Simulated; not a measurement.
# Te2Cu, LDA: a self-consistent calculation at fixed positions

Program: an electronic-structure code (development build), plane waves with its own PAW datasets. The cell is a known structure type with other elements put in, then strained and with its atoms displaced. It was generated, and needn't be a real material.

## Input

Lengths are in Å, energies in eV and positions fractional. Keys for the starting density, mixing and convergence are left out.

```yaml
crystal:
  lattice:
    - [3.360205, -0.017172, -0.00301]
    - [-0.017172, 3.170589, 0.086022]
    - [-0.00621, 0.177484, 6.438692]
  atoms:
    - { symbol: Te, position: [0.516358, 0.520874, 0.296289] }
    - { symbol: Te, position: [0.506311, 0.500098, 0.698918] }
    - { symbol: Cu, position: [0.990284, 0.007374, 0.995306] }
kpoints:
  mp_grid: { grid: [5, 6, 3], shift: [0.5, 0.5, 0.0] }
magnetization:
  spin_polarized: false
scf:
  occupations: { method: methfessel_paxton, width: 0.0731 }
  lower_state_search: "off"
hamiltonian:
  pseudopotentials: { kind: paw }
  xc: lda
basis:
  ecutwfc: 420
```

## Result

- Free energy: -20208.2968 eV per cell, -6736.0989 eV per atom (its zero depends on the PAW datasets)
- Energy extrapolated to zero smearing: -20208.2968 eV per cell
- Valence electrons: 51
- k-points at the start of the run: 45
- Spin: not polarised

Electrons near each atom are the smooth valence density's integral over a sphere (radii in Å: Te 1.40, Cu 1.40). The spheres may overlap, only waves up to 11 Å⁻¹ are summed, and the values aren't ionic charges.

| Atom | Electrons |
|---|---|
| Te 1 | 14.14 |
| Te 2 | 14.14 |
| Cu 3 | 18.24 |

Long-wave Fourier components of the smooth valence density, as its integral over the cell times exp(-iG·r), in electrons:

| h k l | d, Å | Re | Im |
|---|---|---|---|
| 0 0 1 | 6.431 | 9.37 | 0.40 |
| 1 0 0 | 3.360 | -5.19 | 2.39 |
| 0 0 2 | 3.216 | -1.30 | 0.40 |
| 0 1 0 | 3.167 | -4.63 | 0.60 |
| 1 0 -1 | 2.980 | 19.5 | 0.03 |
| 1 0 1 | 2.976 | 20.6 | 0.97 |
| 0 1 1 | 2.905 | 20.9 | -0.58 |
| 0 1 -1 | 2.781 | 18.2 | -1.40 |
| 1 0 -2 | 2.325 | 24.7 | -1.19 |
| 1 0 2 | 2.322 | 24.1 | 1.05 |
| 0 1 2 | 2.321 | 23.9 | -0.24 |
| 1 -1 0 | 2.317 | 26.9 | 1.29 |
| 1 1 0 | 2.293 | 26.6 | -1.74 |
| 1 -1 -1 | 2.209 | 7.68 | 1.05 |

This state isn't known to be the ground state.
